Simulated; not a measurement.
# HoNi, a composed functional: a self-consistent calculation at fixed positions

Program: an electronic-structure code (development build), plane waves with its own PAW datasets. The cell is a known structure type with other elements put in, at an estimated volume. It was generated, and needn't be a real material.

## Input

Lengths are in Å, energies in eV and positions fractional. Keys for the starting density, mixing and convergence are left out.

```yaml
crystal:
  lattice:
    - [3.27796601, 0.0, 0.0]
    - [0.0, 3.27796601, 0.0]
    - [0.0, 0.0, 3.27796601]
  atoms:
    - { symbol: Ho, position: [0.5, 0.5, 0.5] }
    - { symbol: Ni, position: [0.0, 0.0, 0.0] }
kpoints:
  mp_grid: { grid: [6, 6, 6], shift: [0.5, 0.5, 0.5] }
magnetization:
  spin_polarized: false
scf:
  occupations: { method: fermi_dirac }
  lower_state_search: standard
hamiltonian:
  pseudopotentials: { kind: paw }
  xc: { exchange: r2scan, correlation: pbesol }
basis:
  ecutwfc: 500
```

## Result

- Free energy: -17189.2902 eV per cell, -8594.6451 eV per atom (its zero depends on the PAW datasets)
- Energy extrapolated to zero smearing: -17189.0998 eV per cell
- Valence electrons: 39
- k-points at the start of the run: 108 (the crystal's symmetry wasn't imposed)
- Spin: not polarised

Electrons near each atom are the smooth valence density's integral over a sphere (radii in Å: Ho 1.40, Ni 1.38). The spheres may overlap, only waves up to 11 Å⁻¹ are summed, and the values aren't ionic charges.

| Atom | Electrons |
|---|---|
| Ho 1 | 19.09 |
| Ni 2 | 17.60 |

Long-wave Fourier components of the smooth valence density, as the integral over the cell of the density times exp(-iG·r), in electrons:

| h k l | d, Å | Re | Im |
|---|---|---|---|
| 0 0 1 | 3.278 | -0.08 | 0.00 |
| 0 1 0 | 3.278 | -0.08 | 0.00 |
| 1 0 0 | 3.278 | -0.08 | 0.00 |
| 0 1 1 | 2.318 | 22.7 | 0.00 |
| 0 1 -1 | 2.318 | 22.7 | 0.00 |
| 1 0 1 | 2.318 | 22.7 | 0.00 |
| 1 0 -1 | 2.318 | 22.7 | 0.00 |
| 1 1 0 | 2.318 | 22.7 | 0.00 |
| 1 -1 0 | 2.318 | 22.7 | 0.00 |
| 1 1 1 | 1.893 | 1.17 | 0.00 |
| 1 1 -1 | 1.893 | 1.17 | 0.00 |
| 1 -1 1 | 1.893 | 1.17 | 0.00 |
| 1 -1 -1 | 1.893 | 1.17 | 0.00 |
| 0 0 2 | 1.639 | 15.7 | 0.00 |

This state isn't known to be the ground state. Spin polarisation was switched off, and a magnetic state may lie much lower.
